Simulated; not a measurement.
# Ba6N4Ge4, PBE: a self-consistent calculation at fixed positions

Program: an electronic-structure code (development build), plane waves with its own PAW datasets. The cell is strained, with displaced atoms. It was generated, and needn't be a real material.

## Input

Lengths are in Å, energies in eV and positions fractional. Keys for the starting density, mixing and convergence are left out.

```yaml
crystal:
  lattice:
    - [9.690303, 0.003901, 0.012966]
    - [0.001641, 4.081169, -0.004361]
    - [-4.066642, -0.011652, 9.349414]
  atoms:
    - { symbol: Ba, position: [0.027226, 0.251278, 0.171875] }
    - { symbol: Ba, position: [0.981452, 0.694831, 0.811152] }
    - { symbol: "N", position: [0.06274, 0.299817, 0.667366] }
    - { symbol: "N", position: [0.929997, 0.723289, 0.313881] }
    - { symbol: "N", position: [0.187524, 0.266581, 0.995762] }
    - { symbol: "N", position: [0.802101, 0.70619, 0.99723] }
    - { symbol: Ge, position: [0.242008, 0.167611, 0.854032] }
    - { symbol: Ge, position: [0.751216, 0.754621, 0.142971] }
    - { symbol: Ge, position: [0.426242, 0.269234, 0.431375] }
    - { symbol: Ge, position: [0.579249, 0.726579, 0.549714] }
    - { symbol: Ba, position: [0.618315, 0.193196, 0.871862] }
    - { symbol: Ba, position: [0.380614, 0.746187, 0.191735] }
    - { symbol: Ba, position: [0.797431, 0.290753, 0.436658] }
    - { symbol: Ba, position: [0.174071, 0.766118, 0.566269] }
kpoints:
  mp_grid: { grid: [2, 5, 2], shift: [0.0, 0.5, 0.5] }
magnetization:
  spin_polarized: false
scf:
  occupations: { method: fermi_dirac }
  lower_state_search: "off"
hamiltonian:
  pseudopotentials: { kind: paw }
  xc: pbe
basis:
  ecutwfc: 420
```

## Result

- Free energy: -54419.9558 eV per cell, -3887.1397 eV per atom (its zero depends on the PAW datasets)
- Energy extrapolated to zero smearing: -54419.8704 eV per cell
- Valence electrons: 136
- k-points at the start of the run: 10
- Spin: not polarised

Electrons near each atom are the smooth valence density's integral over a sphere (radii in Å: Ba 1.40, N 1.02, Ge 1.40). The spheres may overlap, only waves up to 11 Å⁻¹ are summed, and the values aren't ionic charges.

| Atom | Electrons |
|---|---|
| Ba 1 | 7.42 |
| Ba 2 | 7.48 |
| N 3 | 4.75 |
| N 4 | 4.73 |
| N 5 | 4.83 |
| N 6 | 4.88 |
| Ge 7 | 13.47 |
| Ge 8 | 13.70 |
| Ge 9 | 12.99 |
| Ge 10 | 12.91 |
| Ba 11 | 7.42 |
| Ba 12 | 7.44 |
| Ba 13 | 7.42 |
| Ba 14 | 7.44 |

Long-wave Fourier components of the smooth valence density, as its integral over the cell times exp(-iG·r), in electrons:

| h k l | d, Å | Re | Im |
|---|---|---|---|
| 0 0 1 | 9.355 | -2.56 | -2.70 |
| 1 0 0 | 8.891 | 0.40 | 0.82 |
| 1 0 -1 | 8.300 | 2.01 | -3.29 |
| 1 0 1 | 5.452 | 30.1 | 4.25 |
| 1 0 -2 | 5.048 | -29.1 | 10.2 |
| 2 0 -1 | 4.828 | -47.8 | -0.88 |
| 0 0 2 | 4.677 | 11.0 | 2.76 |
| 2 0 0 | 4.446 | -6.43 | -3.75 |
| 2 0 -2 | 4.150 | 7.94 | -6.86 |
| 0 1 0 | 4.081 | -1.69 | 1.63 |
| 0 1 -1 | 3.744 | -3.70 | -5.28 |
| 0 1 1 | 3.738 | 17.1 | 2.85 |
| 1 -1 0 | 3.709 | 24.7 | -6.22 |
| 1 1 0 | 3.709 | -29.7 | -6.25 |

This state isn't known to be the ground state.
